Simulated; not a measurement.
# Ru2ThGe2, a composed functional: a self-consistent calculation at fixed positions

Program: an electronic-structure code (development build), plane waves with its own PAW datasets. The cell is a known structure type with other elements put in, then strained and with its atoms displaced. It was generated, and needn't be a real material.

## Input

Lengths are in Å, energies in eV and positions fractional. Keys for the starting density, mixing and convergence are left out.

```yaml
crystal:
  lattice:
    - [-0.054135, 4.328893, -0.068374]
    - [4.235638, -0.054135, 0.104005]
    - [1.968497, 2.21775, -5.038379]
  atoms:
    - { symbol: Ru, position: [0.748212, 0.221555, 0.486497] }
    - { symbol: Ru, position: [0.255529, 0.747172, 0.478744] }
    - { symbol: Th, position: [0.01706, 0.009017, 0.008642] }
    - { symbol: Ge, position: [0.372097, 0.414364, 0.246438] }
    - { symbol: Ge, position: [0.656491, 0.620278, 0.74965] }
kpoints:
  mp_grid: { grid: [5, 5, 4], shift: [0.5, 0.5, 0.0] }
magnetization:
  spin_polarized: false
scf:
  occupations: { method: fermi_dirac }
  lower_state_search: "off"
hamiltonian:
  pseudopotentials: { kind: paw }
  xc: { exchange: pbe, correlation: lyp }
basis:
  ecutwfc: 420
```

## Result

- Free energy: -33558.6002 eV per cell, -6711.7200 eV per atom (its zero depends on the PAW datasets)
- Energy extrapolated to zero smearing: -33558.5491 eV per cell
- Valence electrons: 72
- k-points at the start of the run: 51
- Spin: not polarised

Electrons near each atom are the smooth valence density's integral over a sphere (radii in Å: Ru 1.40, Th 1.40, Ge 1.40). The spheres may overlap, only waves up to 11 Å⁻¹ are summed, and the values aren't ionic charges.

| Atom | Electrons |
|---|---|
| Ru 1 | 15.32 |
| Ru 2 | 15.44 |
| Th 3 | 8.52 |
| Ge 4 | 13.69 |
| Ge 5 | 13.43 |

Long-wave Fourier components of the smooth valence density, as the integral over the cell of the density times exp(-iG·r), in electrons:

| h k l | d, Å | Re | Im |
|---|---|---|---|
| 0 0 1 | 5.050 | -18.5 | -3.34 |
| 1 0 1 | 4.022 | -11.5 | 0.35 |
| 0 1 0 | 3.971 | -9.70 | 1.77 |
| 1 0 0 | 3.933 | -8.44 | 0.60 |
| 0 1 1 | 3.837 | -8.87 | 0.35 |
| 1 -1 0 | 3.062 | 3.32 | 2.37 |
| 1 1 1 | 2.989 | 3.74 | -8.24 |
| 0 1 -1 | 2.698 | 11.9 | -1.28 |
| 1 0 2 | 2.697 | 14.4 | -1.28 |
| 1 -1 1 | 2.687 | 24.9 | -0.19 |
| 1 0 -1 | 2.618 | 17.3 | -1.63 |
| 1 1 0 | 2.587 | 19.6 | 0.93 |
| 0 1 2 | 2.575 | 16.9 | -1.45 |
| 1 1 2 | 2.558 | 17.9 | 4.32 |

This state isn't known to be the ground state.
